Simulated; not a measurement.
# Rb3CsSn2As4, PBE: a self-consistent calculation at fixed positions

Program: an electronic-structure code (development build), plane waves with its own PAW datasets. The cell is a crystal's, with a point defect. It was generated, and needn't be a real material.

## Input

Lengths are in Å, energies in eV and positions fractional. Keys for the starting density, mixing and convergence are left out.

```yaml
crystal:
  lattice:
    - [-0.071352, 0.139872, 6.994215]
    - [7.03203, -3.493843, 3.350199]
    - [7.331891, 3.922229, -3.493828]
  atoms:
    - { symbol: Rb, position: [0.333126, 0.001836, 0.699813] }
    - { symbol: Rb, position: [0.639552, 0.9989, 0.301907] }
    - { symbol: Cs, position: [0.15971, 0.688701, 0.02708] }
    - { symbol: Rb, position: [0.806355, 0.326014, 0.965589] }
    - { symbol: Sn, position: [0.225178, 0.520813, 0.474015] }
    - { symbol: Sn, position: [0.775555, 0.495364, 0.489321] }
    - { symbol: As, position: [0.330998, 0.787067, 0.435875] }
    - { symbol: As, position: [0.702852, 0.210225, 0.590192] }
    - { symbol: As, position: [0.183683, 0.432753, 0.8037] }
    - { symbol: As, position: [0.783675, 0.588727, 0.200873] }
kpoints:
  mp_grid: { grid: [4, 3, 3], shift: [0.5, 0.0, 0.0] }
magnetization:
  spin_polarized: false
scf:
  occupations: { method: fermi_dirac }
  lower_state_search: "off"
hamiltonian:
  pseudopotentials: { kind: paw }
  xc: pbe
basis:
  ecutwfc: 420
```

## Result

- Free energy: -46949.0593 eV per cell, -4694.9059 eV per atom (its zero depends on the PAW datasets)
- Energy extrapolated to zero smearing: -46949.0474 eV per cell
- Valence electrons: 124
- k-points at the start of the run: 18
- Spin: not polarised

Electrons near each atom are the smooth valence density's integral over a sphere (radii in Å: Rb 1.40, Cs 1.40, Sn 1.40, As 1.40). The spheres may overlap, only waves up to 11 Å⁻¹ are summed, and the values aren't ionic charges.

| Atom | Electrons |
|---|---|
| Rb 1 | 7.45 |
| Rb 2 | 7.46 |
| Cs 3 | 6.70 |
| Rb 4 | 7.46 |
| Sn 5 | 12.17 |
| Sn 6 | 12.29 |
| As 7 | 13.97 |
| As 8 | 13.98 |
| As 9 | 13.87 |
| As 10 | 14.06 |

Long-wave Fourier components of the smooth valence density, as its integral over the cell times exp(-iG·r), in electrons:

| h k l | d, Å | Re | Im |
|---|---|---|---|
| 0 1 1 | 7.171 | 28.1 | 0.36 |
| 0 0 1 | 6.848 | -30.6 | -0.47 |
| 0 1 0 | 6.514 | -33.1 | 2.71 |
| 1 0 -1 | 6.338 | -3.40 | -2.51 |
| 1 1 0 | 6.229 | 0.69 | -3.24 |
| 1 0 0 | 5.234 | -0.60 | 2.41 |
| 1 1 -1 | 5.025 | -1.17 | -0.47 |
| 1 1 1 | 4.280 | -23.4 | 5.03 |
| 1 0 -2 | 4.228 | -23.3 | -2.11 |
| 1 -1 -1 | 4.177 | 29.3 | 1.64 |
| 0 1 2 | 4.153 | -21.5 | -4.18 |
| 1 2 0 | 4.011 | 24.6 | -3.26 |
| 1 -1 -2 | 3.987 | -1.19 | 2.55 |
| 0 2 1 | 3.931 | -21.1 | 1.44 |

This state isn't known to be the ground state.
